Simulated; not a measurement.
# Nb2Br8Be, LDA with spin-orbit coupling: a self-consistent calculation at fixed positions

Program: an electronic-structure code (development build), plane waves with its own PAW datasets. The cell is a crystal's, with a point defect. It was generated, and needn't be a real material.

## Input

Lengths are in Å, energies in eV and positions fractional. Keys for the starting density, mixing and convergence are left out.

```yaml
crystal:
  lattice:
    - [0.016336, 7.16986, -0.002339]
    - [4.084522, -3.57707, 4.701486]
    - [4.400422, 3.596659, -4.649506]
  atoms:
    - { symbol: Nb, position: [0.213068, 4.7e-05, 0.00746] }
    - { symbol: Nb, position: [0.788743, 0.004563, 0.99844] }
    - { symbol: Br, position: [0.22339, 0.263623, 0.820909] }
    - { symbol: Br, position: [0.785573, 0.736795, 0.172873] }
    - { symbol: Br, position: [0.29813, 0.747993, 0.691983] }
    - { symbol: Br, position: [0.243768, 0.253431, 0.310077] }
    - { symbol: Br, position: [0.710049, 0.258472, 0.306726] }
    - { symbol: Br, position: [0.763699, 0.747399, 0.690432] }
    - { symbol: Br, position: [0.692842, 0.219598, 0.82971] }
    - { symbol: Br, position: [0.308658, 0.776467, 0.167915] }
    - { symbol: Be, position: [0.813298, 0.063278, 0.415364] }
kpoints:
  mp_grid: { grid: [3, 3, 3], shift: [0.0, 0.5, 0.0] }
magnetization:
  noncollinear: true
  spin_orbit: true
scf:
  occupations: { method: gaussian, width: 0.1357 }
hamiltonian:
  pseudopotentials: { kind: paw_fr }
  xc: lda
basis:
  ecutwfc: 420
```

## Result

- Free energy: -30536.5158 eV per cell, -2776.0469 eV per atom (its zero depends on the PAW datasets)
- Energy extrapolated to zero smearing: -30536.4909 eV per cell
- Valence electrons: 84
- k-points at the start of the run: 14
- Spin: spinor wavefunctions, with every site's spin moment under 0.01 μB

Electrons near each atom are the smooth valence density's integral over a sphere (radii in Å: Nb 1.40, Br 1.40, Be 1.31). The spheres may overlap, only waves up to 11 Å⁻¹ are summed, and the values aren't ionic charges.

| Atom | Electrons |
|---|---|
| Nb 1 | 11.41 |
| Nb 2 | 11.40 |
| Br 3 | 6.11 |
| Br 4 | 6.16 |
| Br 5 | 6.10 |
| Br 6 | 6.15 |
| Br 7 | 6.16 |
| Br 8 | 6.11 |
| Br 9 | 6.08 |
| Br 10 | 6.08 |
| Be 11 | 1.40 |

Long-wave Fourier components of the smooth valence density, as its integral over the cell times exp(-iG·r), in electrons:

| h k l | d, Å | Re | Im |
|---|---|---|---|
| 0 0 1 | 6.365 | 23.1 | -0.80 |
| 0 1 0 | 6.203 | 23.4 | -0.63 |
| 1 -1 1 | 5.691 | 0.76 | -0.85 |
| 1 0 0 | 5.688 | 1.47 | 0.95 |
| 1 0 1 | 5.488 | 4.56 | -1.42 |
| 1 -1 0 | 5.463 | 4.72 | 1.02 |
| 0 1 -1 | 4.675 | 20.4 | 0.79 |
| 0 1 1 | 4.241 | 16.6 | -0.38 |
| 1 -1 2 | 3.590 | 2.33 | 0.22 |
| 2 -1 1 | 3.585 | -13.3 | 0.47 |
| 1 0 -1 | 3.581 | 3.51 | 0.00 |
| 1 1 0 | 3.529 | 3.26 | 0.40 |
| 1 -2 1 | 3.524 | 2.29 | -0.64 |
| 1 0 2 | 3.433 | 4.26 | 0.17 |

This state isn't known to be the ground state.
